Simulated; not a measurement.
# Zn8Sb8, a composed functional: a self-consistent calculation at fixed positions

Program: an electronic-structure code (development build), plane waves with its own PAW datasets. The cell is strained, with displaced atoms. It was generated, and needn't be a real material.

## Input

Lengths are in Å, energies in eV and positions fractional. Keys for the starting density, mixing and convergence are left out.

```yaml
crystal:
  lattice:
    - [6.145756, 0.017748, 0.015893]
    - [0.022096, 7.650109, 0.051773]
    - [0.020742, 0.054274, 8.20164]
  atoms:
    - { symbol: Zn, position: [0.469006, 0.09802, 0.857045] }
    - { symbol: Zn, position: [0.038051, 0.884988, 0.364621] }
    - { symbol: Zn, position: [0.989983, 0.400438, 0.133273] }
    - { symbol: Zn, position: [0.556223, 0.60612, 0.650095] }
    - { symbol: Zn, position: [0.525449, 0.903273, 0.151765] }
    - { symbol: Zn, position: [0.959658, 0.117205, 0.643575] }
    - { symbol: Zn, position: [0.033297, 0.599896, 0.848817] }
    - { symbol: Zn, position: [0.468676, 0.382824, 0.39064] }
    - { symbol: Sb, position: [0.161102, 0.077614, 0.138459] }
    - { symbol: Sb, position: [0.339168, 0.897124, 0.599005] }
    - { symbol: Sb, position: [0.697457, 0.440705, 0.885417] }
    - { symbol: Sb, position: [0.873463, 0.588437, 0.378317] }
    - { symbol: Sb, position: [0.874186, 0.908856, 0.883192] }
    - { symbol: Sb, position: [0.61604, 0.089472, 0.410937] }
    - { symbol: Sb, position: [0.379463, 0.577766, 0.115808] }
    - { symbol: Sb, position: [0.153915, 0.43534, 0.61221] }
kpoints:
  mp_grid: { grid: [3, 3, 3], shift: [0.5, 0.0, 0.5] }
magnetization:
  spin_polarized: false
scf:
  occupations: { method: fermi_dirac }
  lower_state_search: "off"
hamiltonian:
  pseudopotentials: { kind: paw }
  xc: { exchange: { rpw86: 0.36, rpbe: 0.64 }, correlation: lda }
basis:
  ecutwfc: 420
```

## Result

- Free energy: -79459.2340 eV per cell, -4966.2021 eV per atom (its zero depends on the PAW datasets)
- Energy extrapolated to zero smearing: -79459.2241 eV per cell
- Valence electrons: 216
- k-points at the start of the run: 14
- Spin: not polarised

Electrons near each atom are the smooth valence density's integral over a sphere (radii in Å: Zn 1.40, Sb 1.40). The spheres may overlap, only waves up to 11 Å⁻¹ are summed, and the values aren't ionic charges.

| Atom | Electrons |
|---|---|
| Zn 1 | 11.05 |
| Zn 2 | 11.42 |
| Zn 3 | 11.31 |
| Zn 4 | 11.34 |
| Zn 5 | 11.27 |
| Zn 6 | 11.22 |
| Zn 7 | 11.55 |
| Zn 8 | 11.36 |
| Sb 9 | 13.26 |
| Sb 10 | 13.28 |
| Sb 11 | 13.33 |
| Sb 12 | 13.27 |
| Sb 13 | 13.22 |
| Sb 14 | 13.31 |
| Sb 15 | 13.17 |
| Sb 16 | 13.30 |

Long-wave Fourier components of the smooth valence density, as its integral over the cell times exp(-iG·r), in electrons:

| h k l | d, Å | Re | Im |
|---|---|---|---|
| 0 0 1 | 8.201 | -5.63 | 1.49 |
| 0 1 0 | 7.649 | -3.10 | 4.41 |
| 1 0 0 | 6.146 | 2.55 | -2.33 |
| 0 1 1 | 5.631 | -3.40 | -2.75 |
| 0 1 -1 | 5.557 | -1.01 | 5.48 |
| 1 0 1 | 4.930 | -3.14 | 6.85 |
| 1 0 -1 | 4.906 | 10.6 | -0.19 |
| 1 1 0 | 4.804 | -5.14 | -2.68 |
| 1 -1 0 | 4.778 | -4.99 | -7.09 |
| 1 1 1 | 4.168 | -5.78 | -3.81 |
| 1 -1 -1 | 4.136 | 2.38 | 3.09 |
| 1 1 -1 | 4.123 | -5.64 | -10.4 |
| 1 -1 1 | 4.120 | -3.02 | 0.75 |
| 0 0 2 | 4.101 | -1.56 | 0.00 |

This state isn't known to be the ground state.
